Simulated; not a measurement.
# Se6Cl2Ag2O4, PBE: a self-consistent calculation at fixed positions

Program: an electronic-structure code (development build), plane waves with its own PAW datasets. The cell is a known structure type with other elements put in, then strained and with its atoms displaced. It was generated, and needn't be a real material.

## Input

Lengths are in Å, energies in eV and positions fractional. Keys for the starting density, mixing and convergence are left out.

```yaml
crystal:
  lattice:
    - [7.279518, 0.378183, 0.001841]
    - [0.194774, 3.74457, 0.076544]
    - [-2.486016, 0.071947, 9.893358]
  atoms:
    - { symbol: Se, position: [0.025826, 0.222493, 0.138683] }
    - { symbol: Se, position: [0.961704, 0.720275, 0.83221] }
    - { symbol: Se, position: [0.189081, 0.263357, 0.683632] }
    - { symbol: Se, position: [0.808176, 0.766839, 0.351804] }
    - { symbol: Cl, position: [0.588778, 0.220827, 0.895695] }
    - { symbol: Cl, position: [0.402745, 0.782241, 0.098004] }
    - { symbol: Ag, position: [0.061589, 0.274486, 0.40033] }
    - { symbol: Ag, position: [0.944549, 0.741618, 0.573687] }
    - { symbol: Se, position: [0.70313, 0.249404, 0.593984] }
    - { symbol: Se, position: [0.294423, 0.732636, 0.413566] }
    - { symbol: O, position: [0.532065, 0.225193, 0.353686] }
    - { symbol: O, position: [0.465161, 0.727717, 0.66153] }
    - { symbol: O, position: [0.197794, 0.29304, 0.924338] }
    - { symbol: O, position: [0.844984, 0.714941, 0.070029] }
kpoints:
  mp_grid: { grid: [3, 5, 2], shift: [0.0, 0.5, 0.5] }
magnetization:
  spin_polarized: false
scf:
  occupations: { method: fermi_dirac }
  lower_state_search: "off"
hamiltonian:
  pseudopotentials: { kind: paw }
  xc: pbe
basis:
  ecutwfc: 420
```

## Result

- Free energy: -52404.2445 eV per cell, -3743.1603 eV per atom (its zero depends on the PAW datasets)
- Energy extrapolated to zero smearing: -52404.0499 eV per cell
- Valence electrons: 172
- k-points at the start of the run: 15
- Spin: not polarised

Electrons near each atom are the smooth valence density's integral over a sphere (radii in Å: Se 1.40, Cl 1.28, Ag 1.40, O 0.95). The spheres may overlap, only waves up to 11 Å⁻¹ are summed, and the values aren't ionic charges.

| Atom | Electrons |
|---|---|
| Se 1 | 14.51 |
| Se 2 | 14.56 |
| Se 3 | 14.68 |
| Se 4 | 15.02 |
| Cl 5 | 5.94 |
| Cl 6 | 5.93 |
| Ag 7 | 18.38 |
| Ag 8 | 18.56 |
| Se 9 | 14.61 |
| Se 10 | 14.70 |
| O 11 | 5.25 |
| O 12 | 5.22 |
| O 13 | 5.25 |
| O 14 | 5.28 |

Long-wave Fourier components of the smooth valence density, as its integral over the cell times exp(-iG·r), in electrons:

| h k l | d, Å | Re | Im |
|---|---|---|---|
| 0 0 1 | 9.888 | -40.1 | 2.09 |
| 1 0 0 | 7.028 | 46.9 | -0.49 |
| 1 0 -1 | 6.536 | -6.55 | -1.52 |
| 1 0 1 | 5.161 | -6.73 | -3.98 |
| 0 0 2 | 4.944 | 9.83 | 3.93 |
| 1 0 -2 | 4.612 | -6.12 | 3.53 |
| 0 1 0 | 3.727 | -4.72 | 0.18 |
| 1 0 2 | 3.644 | 7.65 | 3.10 |
| 2 0 -1 | 3.602 | 4.82 | 2.54 |
| 0 1 1 | 3.535 | 3.26 | -10.0 |
| 2 0 0 | 3.514 | 11.6 | 2.19 |
| 1 1 0 | 3.454 | -20.1 | 4.90 |
| 0 1 -1 | 3.442 | 1.70 | 0.10 |
| 1 1 -1 | 3.349 | 15.2 | -3.03 |

This state isn't known to be the ground state.
